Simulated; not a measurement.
# Mo11Se16Sn2, r2SCAN: a self-consistent calculation at fixed positions

Program: an electronic-structure code (development build), plane waves with its own PAW datasets. The cell is a crystal's, with a point defect. It was generated, and needn't be a real material.

## Input

Lengths are in Å, energies in eV and positions fractional. Keys for the starting density, mixing and convergence are left out.

```yaml
crystal:
  lattice:
    - [6.767976, -0.081036, -0.1537]
    - [0.073219, 6.469291, -6.464954]
    - [-0.140797, 6.944125, 6.845774]
  atoms:
    - { symbol: Mo, position: [0.254345, 0.581819, 0.994299] }
    - { symbol: Mo, position: [0.205505, 0.06794, 0.503114] }
    - { symbol: Mo, position: [0.393571, 0.855159, 0.42648] }
    - { symbol: Mo, position: [0.378676, 0.318253, 0.899799] }
    - { symbol: Mo, position: [0.547107, 0.596076, 0.843184] }
    - { symbol: Mo, position: [0.596461, 0.11446, 0.300895] }
    - { symbol: Mo, position: [0.763609, 0.406359, 0.016396] }
    - { symbol: Mo, position: [0.611315, 0.64883, 0.111836] }
    - { symbol: Mo, position: [0.62041, 0.161176, 0.601423] }
    - { symbol: Mo, position: [0.427161, 0.880359, 0.687189] }
    - { symbol: Mo, position: [0.4367, 0.415137, 0.169622] }
    - { symbol: Se, position: [0.718287, 0.901058, 0.235289] }
    - { symbol: Se, position: [0.752629, 0.381455, 0.764109] }
    - { symbol: Se, position: [0.376703, 0.821304, 0.913973] }
    - { symbol: Se, position: [0.366391, 0.309211, 0.411127] }
    - { symbol: Se, position: [0.120552, 0.826367, 0.562866] }
    - { symbol: Se, position: [0.129185, 0.351582, 0.051459] }
    - { symbol: Se, position: [0.24498, 0.636275, 0.240778] }
    - { symbol: Se, position: [0.231041, 0.163223, 0.743341] }
    - { symbol: Se, position: [0.630549, 0.705775, 0.560443] }
    - { symbol: Se, position: [0.622466, 0.17984, 0.041835] }
    - { symbol: Se, position: [0.847978, 0.704003, 0.948216] }
    - { symbol: Se, position: [0.871396, 0.161077, 0.429296] }
    - { symbol: Sn, position: [0.993294, 0.015207, 0.005264] }
    - { symbol: Sn, position: [0.033581, 0.508883, 0.516204] }
    - { symbol: Se, position: [0.23275, 0.984711, 0.248388] }
    - { symbol: Se, position: [0.273164, 0.515328, 0.72811] }
    - { symbol: Se, position: [0.80217, 0.004638, 0.744214] }
    - { symbol: Se, position: [0.762077, 0.500904, 0.255671] }
kpoints:
  mp_grid: { grid: [3, 2, 2], shift: [0.0, 0.5, 0.5] }
magnetization:
  spin_polarized: false
scf:
  occupations: { method: fermi_dirac }
  lower_state_search: "off"
hamiltonian:
  pseudopotentials: { kind: paw }
  xc: r2scan
basis:
  ecutwfc: 500
```

## Result

- Free energy: -154374.4477 eV per cell, -5323.2568 eV per atom (its zero depends on the PAW datasets)
- Energy extrapolated to zero smearing: -154374.2121 eV per cell
- Valence electrons: 438
- k-points at the start of the run: 6
- Spin: not polarised

Electrons near each atom are the smooth valence density's integral over a sphere (radii in Å: Mo 1.40, Se 1.40, Sn 1.40). The spheres may overlap, only waves up to 11 Å⁻¹ are summed, and the values aren't ionic charges.

| Atom | Electrons |
|---|---|
| Mo 1 | 13.18 |
| Mo 2 | 12.98 |
| Mo 3 | 13.10 |
| Mo 4 | 13.12 |
| Mo 5 | 13.22 |
| Mo 6 | 13.00 |
| Mo 7 | 13.08 |
| Mo 8 | 13.30 |
| Mo 9 | 12.62 |
| Mo 10 | 12.91 |
| Mo 11 | 13.15 |
| Se 12 | 15.34 |
| Se 13 | 15.21 |
| Se 14 | 15.47 |
| Se 15 | 15.19 |
| Se 16 | 15.50 |
| Se 17 | 15.69 |
| Se 18 | 15.23 |
| Se 19 | 15.30 |
| Se 20 | 15.18 |
| Se 21 | 15.46 |
| Se 22 | 15.31 |
| Se 23 | 15.49 |
| Sn 24 | 12.01 |
| Sn 25 | 12.04 |
| Se 26 | 15.30 |
| Se 27 | 15.48 |
| Se 28 | 15.20 |
| Se 29 | 15.63 |

Long-wave Fourier components of the smooth valence density, as its integral over the cell times exp(-iG·r), in electrons:

| h k l | d, Å | Re | Im |
|---|---|---|---|
| 0 0 1 | 9.745 | 17.7 | 1.26 |
| 0 1 0 | 9.145 | -7.13 | -4.74 |
| 1 0 0 | 6.764 | -49.3 | -12.3 |
| 0 1 1 | 6.695 | -53.6 | 0.50 |
| 0 1 -1 | 6.642 | -47.7 | -0.20 |
| 1 0 -1 | 5.661 | -15.7 | 14.7 |
| 1 1 0 | 5.480 | 18.8 | -5.31 |
| 1 0 1 | 5.458 | -0.88 | 19.4 |
| 1 -1 0 | 5.397 | -0.22 | 7.25 |
| 0 0 2 | 4.872 | 8.77 | -5.16 |
| 1 1 -1 | 4.832 | 0.50 | 7.87 |
| 1 -1 -1 | 4.795 | 34.8 | 1.14 |
| 1 1 1 | 4.723 | 17.4 | 12.6 |
| 1 -1 1 | 4.651 | 14.6 | 13.7 |

This state isn't known to be the ground state.
